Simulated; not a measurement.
# YbSi12, r2SCAN: a self-consistent calculation at fixed positions

Program: an electronic-structure code (development build), plane waves with its own PAW datasets. The cell is a known structure type with other elements put in, then strained and with its atoms displaced. It was generated, and needn't be a real material.

## Input

Lengths are in Å, energies in eV and positions fractional. Keys for the starting density, mixing and convergence are left out.

```yaml
crystal:
  lattice:
    - [-0.003064, 4.784211, 4.777682]
    - [4.7808, 0.008527, 4.766092]
    - [4.798159, 4.789979, -0.008832]
  atoms:
    - { symbol: Yb, position: [0.998067, 0.002464, 0.99838] }
    - { symbol: Si, position: [0.496521, 0.506163, 0.833855] }
    - { symbol: Si, position: [0.838321, 0.161597, 0.492515] }
    - { symbol: Si, position: [0.500394, 0.500809, 0.158162] }
    - { symbol: Si, position: [0.156673, 0.836679, 0.503733] }
    - { symbol: Si, position: [0.837376, 0.500332, 0.498699] }
    - { symbol: Si, position: [0.50495, 0.841206, 0.166834] }
    - { symbol: Si, position: [0.161317, 0.505166, 0.495972] }
    - { symbol: Si, position: [0.493148, 0.159071, 0.846459] }
    - { symbol: Si, position: [0.841732, 0.50453, 0.172065] }
    - { symbol: Si, position: [0.507816, 0.83178, 0.493582] }
    - { symbol: Si, position: [0.153021, 0.495593, 0.846477] }
    - { symbol: Si, position: [0.502874, 0.164875, 0.502035] }
kpoints:
  mp_grid: { grid: [3, 3, 3], shift: [0.5, 0.0, 0.0] }
magnetization:
  spin_polarized: false
scf:
  occupations: { method: fermi_dirac }
  lower_state_search: standard
hamiltonian:
  pseudopotentials: { kind: paw }
  xc: r2scan
basis:
  ecutwfc: 500
```

## Result

- Free energy: -21464.6027 eV per cell, -1651.1233 eV per atom (its zero depends on the PAW datasets)
- Energy extrapolated to zero smearing: -21464.4749 eV per cell
- Valence electrons: 72
- k-points at the start of the run: 14
- Spin: not polarised

Electrons near each atom are the smooth valence density's integral over a sphere (radii in Å: Yb 1.40, Si 1.40). The spheres may overlap, only waves up to 11 Å⁻¹ are summed, and the values aren't ionic charges.

| Atom | Electrons |
|---|---|
| Yb 1 | 21.90 |
| Si 2 | 4.03 |
| Si 3 | 4.08 |
| Si 4 | 3.95 |
| Si 5 | 4.03 |
| Si 6 | 4.15 |
| Si 7 | 4.11 |
| Si 8 | 4.04 |
| Si 9 | 4.01 |
| Si 10 | 4.15 |
| Si 11 | 4.11 |
| Si 12 | 4.02 |
| Si 13 | 4.03 |

Long-wave Fourier components of the smooth valence density, as its integral over the cell times exp(-iG·r), in electrons:

| h k l | d, Å | Re | Im |
|---|---|---|---|
| 0 0 1 | 5.536 | 13.0 | -0.26 |
| 1 0 0 | 5.527 | 13.2 | 0.48 |
| 1 1 1 | 5.522 | 12.8 | 0.43 |
| 0 1 0 | 5.509 | 12.9 | -0.05 |
| 0 1 1 | 4.791 | 19.7 | -0.29 |
| 1 0 1 | 4.783 | 19.7 | 0.00 |
| 1 1 0 | 4.776 | 19.1 | 0.00 |
| 1 1 2 | 3.390 | 13.4 | 0.62 |
| 1 0 -1 | 3.390 | 12.7 | -0.26 |
| 2 1 1 | 3.381 | 12.6 | 0.22 |
| 1 -1 0 | 3.380 | 13.0 | 0.56 |
| 0 1 -1 | 3.379 | 13.1 | -0.63 |
| 1 2 1 | 3.375 | 12.5 | -0.26 |
| 0 1 2 | 2.893 | 19.0 | -0.08 |

This state isn't known to be the ground state.
